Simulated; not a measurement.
# Si2Al3Dy2, PBE: a self-consistent calculation at fixed positions

Program: an electronic-structure code (development build), plane waves with its own PAW datasets. The cell is a slab in vacuum. It was generated, and needn't be a real material.

## Input

Lengths are in Å, energies in eV and positions fractional. Keys for the starting density, mixing and convergence are left out.

```yaml
crystal:
  lattice:
    - [4.109245, 0.0, 0.0]
    - [-2.024546, 9.138087, 0.0]
    - [0.0, 0.0, 11.064863]
  atoms:
    - { symbol: Si, position: [0.22738, 0.148384, 0.188353] }
    - { symbol: Si, position: [0.961848, 0.582711, 0.062353] }
    - { symbol: Al, position: [0.48566, 0.627767, 0.192907] }
    - { symbol: Al, position: [0.721417, 0.07801, 0.044995] }
    - { symbol: Dy, position: [0.87307, 0.386678, 0.260144] }
    - { symbol: Dy, position: [0.660821, 0.977291, 0.301636] }
    - { symbol: Al, position: [0.125293, 0.875098, 0.116576] }
kpoints:
  mp_grid: { grid: [5, 2, 1], shift: [0.0, 0.5, 0.0] }
magnetization:
  spin_polarized: false
scf:
  occupations: { method: fermi_dirac }
  lower_state_search: "off"
hamiltonian:
  pseudopotentials: { kind: paw }
  xc: pbe
basis:
  ecutwfc: 420
```

## Result

- Free energy: -24084.5831 eV per cell, -3440.6547 eV per atom (its zero depends on the PAW datasets)
- Energy extrapolated to zero smearing: -24083.7449 eV per cell
- Valence electrons: 57
- k-points at the start of the run: 5
- Spin: not polarised

Electrons near each atom are the smooth valence density's integral over a sphere (radii in Å: Si 1.40, Al 1.40, Dy 1.40). The spheres may overlap, only waves up to 11 Å⁻¹ are summed, and the values aren't ionic charges.

| Atom | Electrons |
|---|---|
| Si 1 | 3.29 |
| Si 2 | 3.09 |
| Al 3 | 1.98 |
| Al 4 | 1.87 |
| Dy 5 | 17.88 |
| Dy 6 | 17.95 |
| Al 7 | 1.92 |

Long-wave Fourier components of the smooth valence density, as its integral over the cell times exp(-iG·r), in electrons:

| h k l | d, Å | Re | Im |
|---|---|---|---|
| 0 0 1 | 11.065 | 3.20 | -47.0 |
| 0 1 0 | 9.138 | 5.58 | -8.20 |
| 0 1 1 | 7.046 | -12.9 | -3.00 |
| 0 1 -1 | 7.046 | 4.70 | 5.34 |
| 0 0 2 | 5.532 | -30.5 | 4.28 |
| 0 1 2 | 4.733 | -0.42 | 17.0 |
| 0 1 -2 | 4.733 | -2.07 | 2.13 |
| 0 2 0 | 4.569 | 18.7 | 14.4 |
| 0 2 1 | 4.223 | 12.5 | -21.4 |
| 0 2 -1 | 4.223 | -19.1 | 11.2 |
| 1 0 0 | 4.012 | 4.02 | 21.9 |
| 1 -1 0 | 4.006 | -20.4 | 10.8 |
| 1 0 1 | 3.772 | 23.7 | -7.52 |
| 1 0 -1 | 3.772 | -16.7 | -1.18 |

This state isn't known to be the ground state.
